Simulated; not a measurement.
# NZnLi, a composed functional: a self-consistent calculation at fixed positions

Program: an electronic-structure code (development build), plane waves with its own PAW datasets. The cell matches entry 1528616 of the Crystallography Open Database, at 0.986 times its volume per atom.

## Input

Lengths are in Å, energies in eV and positions fractional. Keys for the starting density, mixing and convergence are left out.

```yaml
crystal:
  lattice:
    - [0.0, 2.426767, 2.426767]
    - [2.426767, 0.0, 2.426767]
    - [2.426767, 2.426767, 0.0]
  atoms:
    - { symbol: "N", position: [0.0, 0.0, 0.0] }
    - { symbol: Zn, position: [0.75, 0.75, 0.75] }
    - { symbol: Li, position: [0.25, 0.25, 0.25] }
kpoints:
  mp_grid: { grid: [4, 4, 4], shift: [0, 0, 0] }
magnetization:
  spin_polarized: false
scf:
  occupations: { method: fermi_dirac }
hamiltonian:
  pseudopotentials: { kind: paw }
  xc:
    exchange: pbe
    correlation: pbe
    exx: { coeff: 0.269, omega: 0.192 }
basis:
  ecutwfc: 420
```

## Result

The hybrid ran on the mesh above. Its free energy and density were then corrected to a 6×6×6 mesh, by adding the change that a PBE run showed between the two meshes.

- Free energy: -3908.4458 eV per cell, -1302.8153 eV per atom (its zero depends on the PAW datasets)
- Valence electrons: 20
- k-points at the start of the run: 8
- Spin: not polarised

Electrons near each atom are the smooth valence density's integral over a sphere (radii in Å: N 1.02, Zn 1.40, Li 1.40). The spheres may overlap, only waves up to 11 Å⁻¹ are summed, and the values aren't ionic charges.

| Atom | Electrons |
|---|---|
| N 1 | 4.88 |
| Zn 2 | 11.75 |
| Li 3 | 3.84 |

Long-wave Fourier components of the smooth valence density, as its integral over the cell times exp(-iG·r), in electrons:

| h k l | d, Å | Re | Im |
|---|---|---|---|
| 0 0 1 | 2.802 | 3.32 | 6.31 |
| 0 1 0 | 2.802 | 3.32 | 6.31 |
| 1 0 0 | 2.802 | 3.32 | 6.31 |
| 1 1 1 | 2.802 | 3.32 | -6.31 |
| 0 1 1 | 2.427 | -6.36 | 0.00 |
| 1 0 1 | 2.427 | -6.36 | 0.00 |
| 1 1 0 | 2.427 | -6.36 | 0.00 |
| 0 1 -1 | 1.716 | 8.42 | 0.00 |
| 1 0 -1 | 1.716 | 8.42 | 0.00 |
| 1 1 2 | 1.716 | 8.42 | 0.00 |
| 1 2 1 | 1.716 | 8.42 | 0.00 |
| 1 -1 0 | 1.716 | 8.42 | 0.00 |
| 2 1 1 | 1.716 | 8.42 | 0.00 |
| 0 1 2 | 1.463 | 0.87 | -3.58 |

This state isn't known to be the ground state.
